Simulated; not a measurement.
# Ti2S6Ba2, Hartree-Fock: a self-consistent calculation at fixed positions

Program: an electronic-structure code (development build), plane waves with its own PAW datasets. The cell matches entry 7221351 of the Crystallography Open Database, at 1.048 times its volume per atom.

## Input

Lengths are in Å, energies in eV and positions fractional. Keys for the starting density, mixing and convergence are left out.

```yaml
crystal:
  lattice:
    - [6.862897, 0.0, 0.0]
    - [-3.431449, 5.943446, 0.0]
    - [0.0, 0.0, 5.889739]
  atoms:
    - { symbol: Ti, position: [0.0, 0.0, 0.0] }
    - { symbol: Ti, position: [0.0, 0.0, 0.5] }
    - { symbol: S, position: [0.1655, 0.331, 0.25] }
    - { symbol: S, position: [0.8345, 0.1655, 0.75] }
    - { symbol: S, position: [0.669, 0.8345, 0.25] }
    - { symbol: S, position: [0.8345, 0.669, 0.75] }
    - { symbol: S, position: [0.1655, 0.8345, 0.25] }
    - { symbol: S, position: [0.331, 0.1655, 0.75] }
    - { symbol: Ba, position: [0.3333, 0.6667, 0.75] }
    - { symbol: Ba, position: [0.6666, 0.3333, 0.25] }
kpoints:
  mp_grid: { grid: [2, 2, 2], shift: [0, 0, 0] }
magnetization:
  spin_polarized: false
scf:
  occupations: { method: fermi_dirac }
hamiltonian:
  pseudopotentials: { kind: paw }
  xc: hf
basis:
  ecutwfc: 420
```

## Result

The hybrid ran on the mesh above. Its free energy and density were then corrected to a 3×3×3 mesh, by adding the change that a PBE run showed between the two meshes.

- Free energy: -22060.0842 eV per cell, -2206.0084 eV per atom (its zero depends on the PAW datasets)
- Valence electrons: 80
- k-points at the start of the run: 6
- Spin: not polarised

Electrons near each atom are the smooth valence density's integral over a sphere (radii in Å: Ti 1.40, S 1.32, Ba 1.40). The spheres may overlap, only waves up to 11 Å⁻¹ are summed, and the values aren't ionic charges.

| Atom | Electrons |
|---|---|
| Ti 1 | 10.67 |
| Ti 2 | 10.67 |
| S 3 | 5.50 |
| S 4 | 5.49 |
| S 5 | 5.49 |
| S 6 | 5.50 |
| S 7 | 5.49 |
| S 8 | 5.49 |
| Ba 9 | 7.23 |
| Ba 10 | 7.23 |

Long-wave Fourier components of the smooth valence density, as its integral over the cell times exp(-iG·r), in electrons:

| h k l | d, Å | Re | Im |
|---|---|---|---|
| 0 1 0 | 5.943 | 18.2 | 0.00 |
| 1 -1 0 | 5.943 | 18.2 | 0.00 |
| 1 0 0 | 5.943 | 18.2 | 0.00 |
| 0 1 1 | 4.184 | -2.35 | 0.00 |
| 0 1 -1 | 4.184 | 2.35 | 0.00 |
| 1 -1 1 | 4.184 | -2.35 | 0.00 |
| 1 -1 -1 | 4.184 | 2.35 | 0.00 |
| 1 0 1 | 4.184 | 2.35 | 0.00 |
| 1 0 -1 | 4.184 | -2.35 | 0.00 |
| 1 -2 0 | 3.431 | 16.8 | 0.00 |
| 1 1 0 | 3.431 | 16.8 | 0.00 |
| 2 -1 0 | 3.431 | 16.8 | 0.01 |
| 0 2 0 | 2.972 | 2.56 | 0.00 |
| 2 -2 0 | 2.972 | 2.57 | 0.00 |

This state isn't known to be the ground state.
